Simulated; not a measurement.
# F8Pd4O4, r2SCAN: a self-consistent calculation at fixed positions

Program: an electronic-structure code (development build), plane waves with its own PAW datasets. The cell is a known structure type with other elements put in, then strained and with its atoms displaced. It was generated, and needn't be a real material.

## Input

Lengths are in Å, energies in eV and positions fractional. Keys for the starting density, mixing and convergence are left out.

```yaml
crystal:
  lattice:
    - [5.002217, 0.029247, 0.047573]
    - [0.043974, 7.267793, 0.122154]
    - [-0.476191, 0.074698, 4.887224]
  atoms:
    - { symbol: F, position: [0.678999, 0.055328, 0.014266] }
    - { symbol: F, position: [0.316401, 0.572753, 0.969472] }
    - { symbol: F, position: [0.7131, 0.31245, 0.663641] }
    - { symbol: F, position: [0.26977, 0.823006, 0.349811] }
    - { symbol: Pd, position: [0.352268, 0.139792, 0.506816] }
    - { symbol: Pd, position: [0.646191, 0.64368, 0.492713] }
    - { symbol: O, position: [0.222763, 0.35974, 0.589155] }
    - { symbol: O, position: [0.784193, 0.854898, 0.389701] }
    - { symbol: F, position: [0.466383, 0.261301, 0.217764] }
    - { symbol: F, position: [0.556601, 0.758944, 0.784798] }
    - { symbol: Pd, position: [0.04645, 0.401393, 0.887172] }
    - { symbol: Pd, position: [0.954677, 0.899216, 0.120532] }
    - { symbol: F, position: [0.850418, 0.582805, 0.193347] }
    - { symbol: F, position: [0.172607, 0.073036, 0.82182] }
    - { symbol: O, position: [0.031305, 0.120473, 0.293483] }
    - { symbol: O, position: [0.941364, 0.624188, 0.688796] }
kpoints:
  mp_grid: { grid: [4, 3, 4], shift: [0.0, 0.5, 0.0] }
magnetization:
  spin_polarized: false
scf:
  occupations: { method: fermi_dirac, width: 0.0177 }
  lower_state_search: "off"
hamiltonian:
  pseudopotentials: { kind: paw }
  xc: r2scan
basis:
  ecutwfc: 500
```

## Result

- Free energy: -36669.0319 eV per cell, -2291.8145 eV per atom (its zero depends on the PAW datasets)
- Energy extrapolated to zero smearing: -36669.0319 eV per cell
- Valence electrons: 152
- k-points at the start of the run: 26
- Spin: not polarised

Electrons near each atom are the smooth valence density's integral over a sphere (radii in Å: F 0.96, Pd 1.40, O 0.95). The spheres may overlap, only waves up to 11 Å⁻¹ are summed, and the values aren't ionic charges.

| Atom | Electrons |
|---|---|
| F 1 | 6.76 |
| F 2 | 6.70 |
| F 3 | 6.69 |
| F 4 | 6.75 |
| Pd 5 | 18.25 |
| Pd 6 | 18.72 |
| O 7 | 5.74 |
| O 8 | 5.95 |
| F 9 | 6.77 |
| F 10 | 6.80 |
| Pd 11 | 17.78 |
| Pd 12 | 18.56 |
| F 13 | 6.76 |
| F 14 | 6.76 |
| O 15 | 5.64 |
| O 16 | 5.78 |

Long-wave Fourier components of the smooth valence density, as its integral over the cell times exp(-iG·r), in electrons:

| h k l | d, Å | Re | Im |
|---|---|---|---|
| 0 1 0 | 7.265 | 0.92 | 1.46 |
| 1 0 0 | 4.983 | 9.74 | 0.85 |
| 0 0 1 | 4.890 | -6.34 | -0.61 |
| 1 1 0 | 4.138 | -24.6 | -5.62 |
| 0 1 1 | 4.119 | 12.0 | -20.1 |
| 1 -1 0 | 4.081 | 23.7 | -8.09 |
| 0 1 -1 | 3.997 | -10.9 | 19.2 |
| 1 0 -1 | 3.654 | 18.8 | 2.28 |
| 0 2 0 | 3.632 | -3.91 | -8.76 |
| 1 0 1 | 3.346 | 30.3 | -2.31 |
| 1 -1 -1 | 3.282 | 0.66 | 35.7 |
| 1 1 -1 | 3.247 | -2.13 | 34.1 |
| 1 1 1 | 3.077 | 28.6 | 5.85 |
| 1 -1 1 | 3.003 | -28.2 | 7.25 |

This state isn't known to be the ground state.
